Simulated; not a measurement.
# BaRu2FeO5, r2SCAN: a self-consistent calculation at fixed positions

Program: an electronic-structure code (development build), plane waves with its own PAW datasets. The cell is a slab in vacuum. It was generated, and needn't be a real material.

## Input

Lengths are in Å, energies in eV and positions fractional. Keys for the starting density, mixing and convergence are left out.

```yaml
crystal:
  lattice:
    - [3.439984, 0.0, 0.0]
    - [1.56225, 5.941383, 0.0]
    - [0.0, 0.0, 21.44861032]
  atoms:
    - { symbol: Ba, position: [0.84122, 0.177574, 0.49548045] }
    - { symbol: Ru, position: [0.198406, 0.652039, 0.42721848], spin: 2.0 }
    - { symbol: Ru, position: [0.589428, 0.703918, 0.55988456], spin: 2.0 }
    - { symbol: Fe, position: [0.255464, 0.361497, 0.60177748], spin: 4.0 }
    - { symbol: O, position: [0.762037, 0.359055, 0.60370393] }
    - { symbol: O, position: [0.193725, 0.498974, 0.51811015] }
    - { symbol: O, position: [0.338837, 0.31891, 0.39629607] }
    - { symbol: O, position: [0.536389, 0.860204, 0.46849531] }
    - { symbol: O, position: [0.409601, 0.027755, 0.58499786] }
kpoints:
  mp_grid: { grid: [5, 3, 1], shift: [0.0, 0.0, 0.0] }
magnetization:
  spin_polarized: true
scf:
  occupations: { method: fermi_dirac, width: 0.014 }
hamiltonian:
  pseudopotentials: { kind: paw }
  xc: r2scan
efield:
  axis: 3
  dipole_correction: true
basis:
  ecutwfc: 500
```

## Result

- Free energy: -25067.1973 eV per cell, -2785.2441 eV per atom (its zero depends on the PAW datasets)
- Energy extrapolated to zero smearing: -25067.1972 eV per cell
- Valence electrons: 88
- k-points at the start of the run: 8
- Spin: collinear
- Total spin moment of the cell: about 10.0 μB

Electrons near each atom are the smooth valence density's integral over a sphere (radii in Å: Ba 1.40, Ru 1.40, Fe 1.40, O 0.95). The spheres may overlap, only waves up to 11 Å⁻¹ are summed, and the values aren't ionic charges. The spin moments are the program's own, from other spheres that don't overlap.

| Atom | Electrons | Spin moment, μB |
|---|---|---|
| Ba 1 | 7.52 | 0.01 |
| Ru 2 | 14.68 | 1.82 |
| Ru 3 | 14.86 | 1.83 |
| Fe 4 | 16.91 | 2.84 |
| O 5 | 5.92 | 0.23 |
| O 6 | 5.71 | 0.31 |
| O 7 | 5.44 | 0.48 |
| O 8 | 5.62 | 0.13 |
| O 9 | 5.62 | 0.31 |

Long-wave Fourier components of the smooth valence density, as its integral over the cell times exp(-iG·r), in electrons:

| h k l | d, Å | Re | Im |
|---|---|---|---|
| 0 0 1 | 21.449 | -77.7 | 10.5 |
| 0 0 2 | 10.724 | 50.9 | -16.8 |
| 0 0 3 | 7.149 | -17.6 | 16.6 |
| 0 1 0 | 5.941 | -20.2 | 0.50 |
| 0 1 1 | 5.726 | 23.9 | -5.29 |
| 0 1 -1 | 5.726 | 9.67 | 0.01 |
| 0 0 4 | 5.362 | -11.1 | -10.6 |
| 0 1 2 | 5.197 | -19.3 | 11.8 |
| 0 1 -2 | 5.197 | 3.23 | 3.54 |
| 0 1 3 | 4.569 | 8.53 | -16.0 |
| 0 1 -3 | 4.569 | -13.2 | -8.20 |
| 0 0 5 | 4.290 | 27.0 | 1.68 |
| 0 1 4 | 3.981 | 4.04 | 15.1 |
| 0 1 -4 | 3.981 | 16.5 | 10.0 |

A later search on this cell and these settings reached a state 5.2 meV per atom lower, so the state above isn't the ground state.
